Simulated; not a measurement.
# Al2N6Ta8, r2SCAN: a self-consistent calculation at fixed positions

Program: an electronic-structure code (development build), plane waves with its own PAW datasets. The cell is a known structure type with other elements put in, at an estimated volume. It was generated, and needn't be a real material.

## Input

Lengths are in Å, energies in eV and positions fractional. Keys for the starting density, mixing and convergence are left out.

```yaml
crystal:
  lattice:
    - [1.558443, 2.699301, 0.0]
    - [-1.558443, 2.699301, 0.0]
    - [0.0, 0.0, 24.380702]
  atoms:
    - { symbol: Al, position: [0.3333, 0.3334, 0.25] }
    - { symbol: Al, position: [0.6666, 0.6667, 0.75] }
    - { symbol: "N", position: [0.0, 0.0, 0.0] }
    - { symbol: "N", position: [0.0, 0.0, 0.5] }
    - { symbol: Ta, position: [0.0, 0.0, 0.1547] }
    - { symbol: Ta, position: [0.0, 0.0, 0.6547] }
    - { symbol: Ta, position: [0.0, 0.0, 0.3453] }
    - { symbol: Ta, position: [0.0, 0.0, 0.8453] }
    - { symbol: Ta, position: [0.3333, 0.3334, 0.0542] }
    - { symbol: Ta, position: [0.6666, 0.6667, 0.5542] }
    - { symbol: Ta, position: [0.3333, 0.3334, 0.4458] }
    - { symbol: Ta, position: [0.6667, 0.6667, 0.9458] }
    - { symbol: "N", position: [0.6667, 0.6666, 0.10496] }
    - { symbol: "N", position: [0.3334, 0.3333, 0.60496] }
    - { symbol: "N", position: [0.6667, 0.6666, 0.39504] }
    - { symbol: "N", position: [0.3333, 0.3333, 0.89504] }
kpoints:
  mp_grid: { grid: [7, 7, 1], shift: [0.0, 0.0, 0.0] }
magnetization:
  spin_polarized: false
scf:
  occupations: { method: fermi_dirac, width: 0.012 }
  lower_state_search: "off"
hamiltonian:
  pseudopotentials: { kind: paw }
  xc: r2scan
basis:
  ecutwfc: 500
```

## Result

- Free energy: -82956.8116 eV per cell, -5184.8007 eV per atom (its zero depends on the PAW datasets)
- Energy extrapolated to zero smearing: -82956.8091 eV per cell
- Valence electrons: 140
- k-points at the start of the run: 25
- Spin: not polarised

Electrons near each atom are the smooth valence density's integral over a sphere (radii in Å: Al 1.40, N 1.02, Ta 1.40). The spheres may overlap, only waves up to 11 Å⁻¹ are summed, and the values aren't ionic charges.

| Atom | Electrons |
|---|---|
| Al 1 | 2.06 |
| Al 2 | 2.06 |
| N 3 | 5.10 |
| N 4 | 5.10 |
| Ta 5 | 11.39 |
| Ta 6 | 11.39 |
| Ta 7 | 11.39 |
| Ta 8 | 11.39 |
| Ta 9 | 11.57 |
| Ta 10 | 11.57 |
| Ta 11 | 11.57 |
| Ta 12 | 11.57 |
| N 13 | 5.18 |
| N 14 | 5.18 |
| N 15 | 5.18 |
| N 16 | 5.18 |

Long-wave Fourier components of the smooth valence density, as its integral over the cell times exp(-iG·r), in electrons:

| h k l | d, Å | Re | Im |
|---|---|---|---|
| 0 0 2 | 12.190 | 29.5 | 0.00 |
| 0 0 4 | 6.095 | -25.4 | 0.00 |
| 0 0 6 | 4.064 | 10.3 | 0.00 |
| 0 0 8 | 3.048 | -7.32 | 0.00 |
| 0 1 0 | 2.699 | 11.1 | 0.00 |
| 1 0 0 | 2.699 | 11.1 | 0.00 |
| 1 1 0 | 2.699 | 11.1 | 0.00 |
| 0 1 1 | 2.683 | -0.58 | 0.00 |
| 0 1 -1 | 2.683 | 0.58 | 0.00 |
| 1 0 1 | 2.683 | -0.57 | 0.00 |
| 1 0 -1 | 2.683 | 0.58 | 0.00 |
| 1 1 1 | 2.683 | 0.57 | 0.00 |
| 1 1 -1 | 2.683 | -0.58 | 0.00 |
| 0 1 2 | 2.635 | -11.8 | 0.00 |

This state isn't known to be the ground state.
